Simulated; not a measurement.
# CaPbLi2, r2SCAN with spin-orbit coupling: a self-consistent calculation at fixed positions

Program: an electronic-structure code (development build), plane waves with its own PAW datasets. The cell is a known structure type with other elements put in, at an estimated volume. It was generated, and needn't be a real material.

## Input

Lengths are in Å, energies in eV and positions fractional. Keys for the starting density, mixing and convergence are left out.

```yaml
crystal:
  lattice:
    - [0.0, 3.518692, 3.518692]
    - [3.518692, 0.0, 3.518692]
    - [3.518692, 3.518692, 0.0]
  atoms:
    - { symbol: Ca, position: [0.0, 0.0, 0.0] }
    - { symbol: Pb, position: [0.5, 0.5, 0.5] }
    - { symbol: Li, position: [0.25, 0.25, 0.25] }
    - { symbol: Li, position: [0.75, 0.75, 0.75] }
kpoints:
  mp_grid: { grid: [5, 5, 5], shift: [0.0, 0.0, 0.0] }
magnetization:
  noncollinear: true
  spin_orbit: true
scf:
  occupations: { method: fermi_dirac }
hamiltonian:
  pseudopotentials: { kind: paw_fr }
  xc: r2scan
basis:
  ecutwfc: 500
```

## Result

- Free energy: -14120.9546 eV per cell, -3530.2387 eV per atom (its zero depends on the PAW datasets)
- Energy extrapolated to zero smearing: -14120.9493 eV per cell
- Valence electrons: 30
- k-points at the start of the run: 10
- Spin: spinor wavefunctions, with every site's spin moment under 0.01 μB

Electrons near each atom are the smooth valence density's integral over a sphere (radii in Å: Ca 1.40, Pb 1.40, Li 1.40). The spheres may overlap, only waves up to 11 Å⁻¹ are summed, and the values aren't ionic charges.

| Atom | Electrons |
|---|---|
| Ca 1 | 8.39 |
| Pb 2 | 12.19 |
| Li 3 | 2.63 |
| Li 4 | 2.63 |

Long-wave Fourier components of the smooth valence density, as the integral over the cell of the density times exp(-iG·r), in electrons:

| h k l | d, Å | Re | Im |
|---|---|---|---|
| 0 0 1 | 4.063 | -2.99 | 0.00 |
| 0 1 0 | 4.063 | -2.99 | 0.00 |
| 1 0 0 | 4.063 | -2.99 | 0.00 |
| 1 1 1 | 4.063 | -2.99 | 0.00 |
| 0 1 1 | 3.519 | 11.1 | 0.00 |
| 1 0 1 | 3.519 | 11.1 | 0.00 |
| 1 1 0 | 3.519 | 11.1 | 0.00 |
| 0 1 -1 | 2.488 | 13.9 | 0.00 |
| 1 0 -1 | 2.488 | 13.9 | 0.00 |
| 1 1 2 | 2.488 | 13.9 | 0.00 |
| 1 -1 0 | 2.488 | 13.9 | 0.00 |
| 1 2 1 | 2.488 | 13.9 | 0.00 |
| 2 1 1 | 2.488 | 13.9 | 0.00 |
| 0 1 2 | 2.122 | -0.65 | 0.00 |

This state isn't known to be the ground state.
